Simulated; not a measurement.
# K2SnCl5I, a composed functional: a self-consistent calculation at fixed positions

Program: an electronic-structure code (development build), plane waves with its own PAW datasets. The cell is a crystal's, with a point defect. It was generated, and needn't be a real material.

## Input

Lengths are in Å, energies in eV and positions fractional. Keys for the starting density, mixing and convergence are left out.

```yaml
crystal:
  lattice:
    - [-0.06641, 4.938966, 5.04435]
    - [5.231016, -0.075822, 5.053761]
    - [5.179588, 4.896949, -0.024394]
  atoms:
    - { symbol: K, position: [0.225225, 0.269418, 0.231269] }
    - { symbol: K, position: [0.76343, 0.821514, 0.707141] }
    - { symbol: Sn, position: [0.002771, 0.983867, 0.024857] }
    - { symbol: Cl, position: [0.746045, 0.241615, 0.265017] }
    - { symbol: Cl, position: [0.153348, 0.782625, 0.238038] }
    - { symbol: Cl, position: [0.281358, 0.758906, 0.727736] }
    - { symbol: I, position: [0.750549, 0.234549, 0.740082] }
    - { symbol: Cl, position: [0.225628, 0.224099, 0.788952] }
    - { symbol: Cl, position: [0.749145, 0.790277, 0.221381] }
kpoints:
  mp_grid: { grid: [2, 2, 2], shift: [0, 0, 0] }
magnetization:
  spin_polarized: false
scf:
  occupations: { method: fermi_dirac, width: 0.0169 }
hamiltonian:
  pseudopotentials: { kind: paw }
  xc:
    exchange: pbe
    correlation: pbe
    exx: { coeff: 0.258, omega: 0.13 }
total_charge: -2
basis:
  ecutwfc: 420
```

## Result

The hybrid ran on the mesh above. Its free energy and density were then corrected to a 3×3×3 mesh, by adding the change that a PBE run showed between the two meshes.

- Free energy: -22016.9085 eV per cell, -2446.3232 eV per atom (its zero depends on the PAW datasets)
- Valence electrons: 86
- k-points at the start of the run: 8
- Spin: not polarised

Electrons near each atom are the smooth valence density's integral over a sphere (radii in Å: K 1.40, Sn 1.40, Cl 1.28, I 1.40). The spheres may overlap, only waves up to 11 Å⁻¹ are summed, and the values aren't ionic charges.

| Atom | Electrons |
|---|---|
| K 1 | 7.81 |
| K 2 | 7.86 |
| Sn 3 | 13.59 |
| Cl 4 | 6.31 |
| Cl 5 | 7.02 |
| Cl 6 | 6.28 |
| I 7 | 15.36 |
| Cl 8 | 6.39 |
| Cl 9 | 6.44 |

Long-wave Fourier components of the smooth valence density, as its integral over the cell times exp(-iG·r), in electrons:

| h k l | d, Å | Re | Im |
|---|---|---|---|
| 0 1 0 | 5.920 | 19.7 | -8.61 |
| 1 0 0 | 5.904 | 16.4 | 10.0 |
| 0 0 1 | 5.841 | 11.0 | 6.86 |
| 1 1 1 | 5.803 | 10.4 | 8.71 |
| 0 1 1 | 5.237 | 17.0 | 1.08 |
| 1 1 0 | 5.061 | 17.7 | 6.37 |
| 1 0 1 | 4.955 | 1.67 | -9.46 |
| 1 0 -1 | 3.645 | 19.0 | 0.93 |
| 1 -1 0 | 3.642 | 5.52 | 2.45 |
| 1 2 1 | 3.634 | 17.8 | 1.77 |
| 1 1 2 | 3.558 | 5.20 | -5.19 |
| 0 1 -1 | 3.553 | 3.74 | -2.22 |
| 2 1 1 | 3.529 | 6.52 | -8.54 |
| 1 -1 -1 | 3.153 | 14.4 | 7.84 |

This state isn't known to be the ground state.
